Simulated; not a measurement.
# OH2, r2SCAN: a self-consistent calculation at fixed positions

Program: an electronic-structure code (development build), plane waves with its own PAW datasets. The system is an isolated atom, molecule or cluster in a periodic box.

## Input

Lengths are in Å, energies in eV and positions fractional. Keys for the starting density, mixing and convergence are left out.

```yaml
crystal:
  lattice:
    - [10.5319, 0.0, 0.0]
    - [0.0, 10.734292, 0.0]
    - [0.0, 0.0, 11.423434]
  atoms:
    - { symbol: O, position: [0.522926565, 0.468078366, 0.469765594] }
    - { symbol: H, position: [0.521337738, 0.480439755, 0.560159447] }
    - { symbol: H, position: [0.477073435, 0.531921634, 0.439840553] }
kpoints:
  mp_grid: { grid: [1, 1, 1], shift: [0.0, 0.0, 0.0] }
magnetization:
  spin_polarized: false
scf:
  occupations: { method: fermi_dirac }
  lower_state_search: "off"
hamiltonian:
  pseudopotentials: { kind: paw }
  xc: r2scan
basis:
  ecutwfc: 500
```

## Result

- Free energy: -600.1341 eV per cell, -200.0447 eV per atom (its zero depends on the PAW datasets)
- Energy extrapolated to zero smearing: -600.1341 eV per cell
- Valence electrons: 8
- k-points at the start of the run: 1
- Spin: not polarised

Electrons near each atom are the smooth valence density's integral over a sphere (radii in Å: O 0.95, H 0.66). The spheres may overlap, only waves up to 11 Å⁻¹ are summed, and the values aren't ionic charges.

| Atom | Electrons |
|---|---|
| O 1 | 5.97 |
| H 2 | 0.88 |
| H 3 | 1.23 |

Long-wave Fourier components of the smooth valence density, as its integral over the cell times exp(-iG·r), in electrons:

| h k l | d, Å | Re | Im |
|---|---|---|---|
| 0 0 1 | 11.423 | -7.59 | -1.22 |
| 0 1 0 | 10.734 | -7.60 | -1.24 |
| 1 0 0 | 10.532 | -7.66 | 0.92 |
| 0 1 1 | 7.823 | 7.04 | 2.33 |
| 0 1 -1 | 7.823 | 7.40 | 0.03 |
| 1 0 1 | 7.743 | 7.39 | 0.29 |
| 1 0 -1 | 7.743 | 7.15 | -2.04 |
| 1 1 0 | 7.518 | 7.46 | 0.31 |
| 1 -1 0 | 7.518 | 7.09 | -2.06 |
| 1 1 1 | 6.280 | -7.04 | -1.43 |
| 1 1 -1 | 6.280 | -7.14 | 0.84 |
| 1 -1 1 | 6.280 | -7.02 | 0.90 |
| 1 -1 -1 | 6.280 | -6.46 | 3.04 |
| 0 0 2 | 5.712 | 6.49 | 2.21 |

This state isn't known to be the ground state.
